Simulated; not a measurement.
# ErTe, PBE: a self-consistent calculation at fixed positions

Program: an electronic-structure code (development build), plane waves with its own PAW datasets. The cell is a known structure type with other elements put in, at an estimated volume. It was generated, and needn't be a real material.

## Input

Lengths are in Å, energies in eV and positions fractional. Keys for the starting density, mixing and convergence are left out.

```yaml
crystal:
  lattice:
    - [0.0, 3.066466, 3.066466]
    - [3.066466, 0.0, 3.066466]
    - [3.066466, 3.066466, 0.0]
  atoms:
    - { symbol: Er, position: [0.0, 0.0, 0.0] }
    - { symbol: Te, position: [0.5, 0.5, 0.5] }
kpoints:
  mp_grid: { grid: [5, 5, 5], shift: [0.0, 0.0, 0.0] }
magnetization:
  spin_polarized: false
scf:
  occupations: { method: cold, width: 0.1004 }
  lower_state_search: "off"
hamiltonian:
  pseudopotentials: { kind: paw }
  xc: pbe
basis:
  ecutwfc: 420
```

## Result

- Free energy: -19068.7602 eV per cell, -9534.3801 eV per atom (its zero depends on the PAW datasets)
- Energy extrapolated to zero smearing: -19068.7734 eV per cell
- Valence electrons: 38
- k-points at the start of the run: 10
- Spin: not polarised

Electrons near each atom are the smooth valence density's integral over a sphere (radii in Å: Er 1.40, Te 1.40). The spheres may overlap, only waves up to 11 Å⁻¹ are summed, and the values aren't ionic charges.

| Atom | Electrons |
|---|---|
| Er 1 | 20.05 |
| Te 2 | 14.30 |

Long-wave Fourier components of the smooth valence density, as its integral over the cell times exp(-iG·r), in electrons:

| h k l | d, Å | Re | Im |
|---|---|---|---|
| 0 1 0 | 3.541 | 5.27 | 0.00 |
| 1 0 0 | 3.541 | 5.27 | 0.00 |
| 0 0 1 | 3.541 | 5.27 | 0.00 |
| 1 1 1 | 3.541 | 5.27 | 0.00 |
| 0 1 1 | 3.067 | 24.4 | 0.00 |
| 1 0 1 | 3.067 | 24.4 | 0.00 |
| 1 1 0 | 3.067 | 24.4 | 0.00 |
| 0 1 -1 | 2.168 | 17.9 | 0.00 |
| 1 0 -1 | 2.168 | 17.9 | 0.00 |
| 1 -1 0 | 2.168 | 17.9 | 0.00 |
| 1 2 1 | 2.168 | 17.9 | 0.00 |
| 2 1 1 | 2.168 | 17.9 | 0.00 |
| 1 1 2 | 2.168 | 17.9 | 0.00 |
| 0 1 2 | 1.849 | 4.08 | 0.00 |

This state isn't known to be the ground state.
